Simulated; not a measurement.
# Mn2Se4, r2SCAN +U: a self-consistent calculation at fixed positions

Program: an electronic-structure code (development build), plane waves with its own PAW datasets. The cell is a known structure type with other elements put in, at an estimated volume. It was generated, and needn't be a real material.

## Input

Lengths are in Å, energies in eV and positions fractional. Keys for the starting density, mixing and convergence are left out.

```yaml
crystal:
  lattice:
    - [5.988788, 0.0, 0.0]
    - [0.0, 5.988788, 0.0]
    - [0.0, 0.0, 4.067445]
  atoms:
    - { symbol: Mn, position: [0.0, 0.0, 0.0], spin: 4.5 }
    - { symbol: Mn, position: [0.5, 0.5, 0.5], spin: 4.5 }
    - { symbol: Se, position: [0.305, 0.305, 0.0] }
    - { symbol: Se, position: [0.195, 0.805, 0.5] }
    - { symbol: Se, position: [0.695, 0.695, 0.0] }
    - { symbol: Se, position: [0.805, 0.195, 0.5] }
kpoints:
  mp_grid: { grid: [3, 3, 5], shift: [0.5, 0.5, 0.5] }
magnetization:
  spin_polarized: true
scf:
  occupations: { method: fermi_dirac }
hamiltonian:
  pseudopotentials: { kind: paw }
  xc: r2scan
  hubbard:
    projectors: all-electron-ortho-atomic
    sites:
      - { species: Mn, l: d, u_eff: 4.6 }
      - { species: Se, l: p, u_eff: 0.0 }
    v: [{ species: [Mn, Se], l: [d, p], v: 0.27, r_cut: 3.1 }]
basis:
  ecutwfc: 500
```

## Result

- Free energy: -29720.5728 eV per cell, -4953.4288 eV per atom (its zero depends on the PAW datasets)
- Energy extrapolated to zero smearing: -29720.5096 eV per cell
- Valence electrons: 94
- k-points at the start of the run: 9
- Spin: collinear
- Total spin moment of the cell: about 6.1 μB

Electrons near each atom are the smooth valence density's integral over a sphere (radii in Å: Mn 1.40, Se 1.40). The spheres may overlap, only waves up to 11 Å⁻¹ are summed, and the values aren't ionic charges. The spin moments are the program's own, from other spheres that don't overlap.

| Atom | Electrons | Spin moment, μB |
|---|---|---|
| Mn 1 | 14.03 | 4.32 |
| Mn 2 | 14.03 | 4.32 |
| Se 3 | 14.95 | -0.52 |
| Se 4 | 14.95 | -0.52 |
| Se 5 | 14.95 | -0.52 |
| Se 6 | 14.95 | -0.52 |

Long-wave Fourier components of the smooth valence density, as its integral over the cell times exp(-iG·r), in electrons:

| h k l | d, Å | Re | Im |
|---|---|---|---|
| 1 1 0 | 4.235 | 29.9 | 0.00 |
| 1 -1 0 | 4.235 | 29.9 | 0.00 |
| 0 1 1 | 3.365 | 6.04 | 0.00 |
| 0 1 -1 | 3.365 | 6.04 | 0.00 |
| 1 0 1 | 3.365 | 6.04 | 0.00 |
| 1 0 -1 | 3.365 | 6.04 | 0.00 |
| 0 2 0 | 2.994 | -12.9 | 0.00 |
| 2 0 0 | 2.994 | -12.9 | 0.00 |
| 1 1 1 | 2.933 | -37.9 | 0.00 |
| 1 1 -1 | 2.933 | -37.9 | 0.00 |
| 1 -1 1 | 2.933 | 37.9 | 0.00 |
| 1 -1 -1 | 2.933 | 37.9 | 0.00 |
| 1 2 0 | 2.678 | 24.1 | 0.00 |
| 1 -2 0 | 2.678 | -24.1 | 0.00 |

This state isn't known to be the ground state.
